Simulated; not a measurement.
# Cd6Y2, PBE: a self-consistent calculation at fixed positions

Program: an electronic-structure code (development build), plane waves with its own PAW datasets. The cell is disordered. It was generated, and needn't be a real material.

## Input

Lengths are in Å, energies in eV and positions fractional. Keys for the starting density, mixing and convergence are left out.

```yaml
crystal:
  lattice:
    - [6.482114, -0.450379, -0.060654]
    - [-1.285933, 5.775195, 0.04801]
    - [-0.066959, -0.447763, 5.882666]
  atoms:
    - { symbol: Cd, position: [0.687946, 0.119863, 0.607983] }
    - { symbol: Cd, position: [0.891665, 0.783415, 0.906148] }
    - { symbol: Cd, position: [0.745286, 0.166293, 0.10828] }
    - { symbol: Cd, position: [0.353828, 0.875024, 0.882646] }
    - { symbol: "Y", position: [0.262274, 0.355552, 0.983054] }
    - { symbol: "Y", position: [0.217967, 0.957292, 0.386778] }
    - { symbol: Cd, position: [0.081134, 0.422046, 0.469565] }
    - { symbol: Cd, position: [0.649543, 0.69978, 0.314397] }
kpoints:
  mp_grid: { grid: [3, 3, 3], shift: [0.0, 0.0, 0.5] }
magnetization:
  spin_polarized: false
scf:
  occupations: { method: fermi_dirac }
  lower_state_search: "off"
hamiltonian:
  pseudopotentials: { kind: paw }
  xc: pbe
basis:
  ecutwfc: 420
```

## Result

- Free energy: -57224.1887 eV per cell, -7153.0236 eV per atom (its zero depends on the PAW datasets)
- Energy extrapolated to zero smearing: -57224.0938 eV per cell
- Valence electrons: 142
- k-points at the start of the run: 14
- Spin: not polarised

Electrons near each atom are the smooth valence density's integral over a sphere (radii in Å: Cd 1.40, Y 1.40). The spheres may overlap, only waves up to 11 Å⁻¹ are summed, and the values aren't ionic charges.

| Atom | Electrons |
|---|---|
| Cd 1 | 18.77 |
| Cd 2 | 18.67 |
| Cd 3 | 18.75 |
| Cd 4 | 18.87 |
| Y 5 | 8.78 |
| Y 6 | 8.79 |
| Cd 7 | 18.79 |
| Cd 8 | 18.69 |

Long-wave Fourier components of the smooth valence density, as the integral over the cell of the density times exp(-iG·r), in electrons:

| h k l | d, Å | Re | Im |
|---|---|---|---|
| 1 0 0 | 6.226 | 1.86 | 19.9 |
| 0 0 1 | 5.885 | 5.49 | -2.68 |
| 0 1 0 | 5.658 | 19.8 | 6.41 |
| 1 -1 0 | 4.951 | -21.1 | 18.3 |
| 1 0 -1 | 4.353 | -14.6 | -1.27 |
| 0 1 -1 | 4.231 | 18.6 | -0.52 |
| 1 0 1 | 4.204 | 6.32 | 2.62 |
| 0 1 1 | 3.942 | 10.8 | 27.4 |
| 1 -1 1 | 3.854 | 16.9 | -29.9 |
| 1 -1 -1 | 3.726 | -2.46 | -0.06 |
| 1 1 0 | 3.694 | -12.5 | 7.19 |
| 1 1 -1 | 3.228 | 27.8 | 5.85 |
| 2 -1 0 | 3.132 | -0.78 | 2.33 |
| 2 0 0 | 3.113 | -31.6 | -9.85 |

This state isn't known to be the ground state.
